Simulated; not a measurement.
# Cu4La4Mg2, PBE: a self-consistent calculation at fixed positions

Program: an electronic-structure code (development build), plane waves with its own PAW datasets. The cell is a crystal's, with a point defect. It was generated, and needn't be a real material.

## Input

Lengths are in Å, energies in eV and positions fractional. Keys for the starting density, mixing and convergence are left out.

```yaml
crystal:
  lattice:
    - [7.693939, -0.131305, 0.083501]
    - [-0.131305, 8.351414, 0.161918]
    - [0.041778, 0.081013, 4.235355]
  atoms:
    - { symbol: Cu, position: [0.38548, 0.876908, 0.007913] }
    - { symbol: Cu, position: [0.119631, 0.377171, 0.000627] }
    - { symbol: Cu, position: [0.619823, 0.115766, 0.989159] }
    - { symbol: La, position: [0.881012, 0.62039, 0.006441] }
    - { symbol: Cu, position: [0.168572, 0.67431, 0.490825] }
    - { symbol: La, position: [0.330256, 0.171602, 0.510732] }
    - { symbol: La, position: [0.828196, 0.325225, 0.494686] }
    - { symbol: La, position: [0.675004, 0.829508, 0.493077] }
    - { symbol: Mg, position: [0.997524, 0.998575, 0.005605] }
    - { symbol: Mg, position: [0.502448, 0.501902, 0.993752] }
kpoints:
  mp_grid: { grid: [3, 2, 4], shift: [0.0, 0.5, 0.5] }
magnetization:
  spin_polarized: false
scf:
  occupations: { method: fermi_dirac }
  lower_state_search: "off"
hamiltonian:
  pseudopotentials: { kind: paw }
  xc: pbe
basis:
  ecutwfc: 420
```

## Result

- Free energy: -55347.3377 eV per cell, -5534.7338 eV per atom (its zero depends on the PAW datasets)
- Energy extrapolated to zero smearing: -55347.1832 eV per cell
- Valence electrons: 140
- k-points at the start of the run: 12
- Spin: not polarised

Electrons near each atom are the smooth valence density's integral over a sphere (radii in Å: Cu 1.40, La 1.40, Mg 1.40). The spheres may overlap, only waves up to 11 Å⁻¹ are summed, and the values aren't ionic charges.

| Atom | Electrons |
|---|---|
| Cu 1 | 18.26 |
| Cu 2 | 18.35 |
| Cu 3 | 18.37 |
| La 4 | 8.45 |
| Cu 5 | 18.08 |
| La 6 | 8.16 |
| La 7 | 8.26 |
| La 8 | 8.28 |
| Mg 9 | 8.83 |
| Mg 10 | 8.83 |

Long-wave Fourier components of the smooth valence density, as its integral over the cell times exp(-iG·r), in electrons:

| h k l | d, Å | Re | Im |
|---|---|---|---|
| 0 1 0 | 8.343 | 3.03 | 2.44 |
| 1 0 0 | 7.690 | -2.25 | -12.9 |
| 1 -1 0 | 5.751 | -35.5 | 10.3 |
| 1 1 0 | 5.563 | -12.4 | 8.07 |
| 0 0 1 | 4.232 | 36.7 | -1.02 |
| 0 2 0 | 4.172 | -0.63 | 1.96 |
| 2 0 0 | 3.845 | 2.52 | -19.3 |
| 0 1 1 | 3.835 | 15.0 | -15.4 |
| 1 0 1 | 3.742 | -14.4 | 0.83 |
| 1 -2 0 | 3.719 | -16.9 | 2.98 |
| 0 1 -1 | 3.716 | 9.87 | -16.4 |
| 1 0 -1 | 3.674 | -12.0 | 4.04 |
| 1 2 0 | 3.616 | 8.34 | 9.83 |
| 2 -1 0 | 3.537 | 16.0 | 16.1 |

This state isn't known to be the ground state.
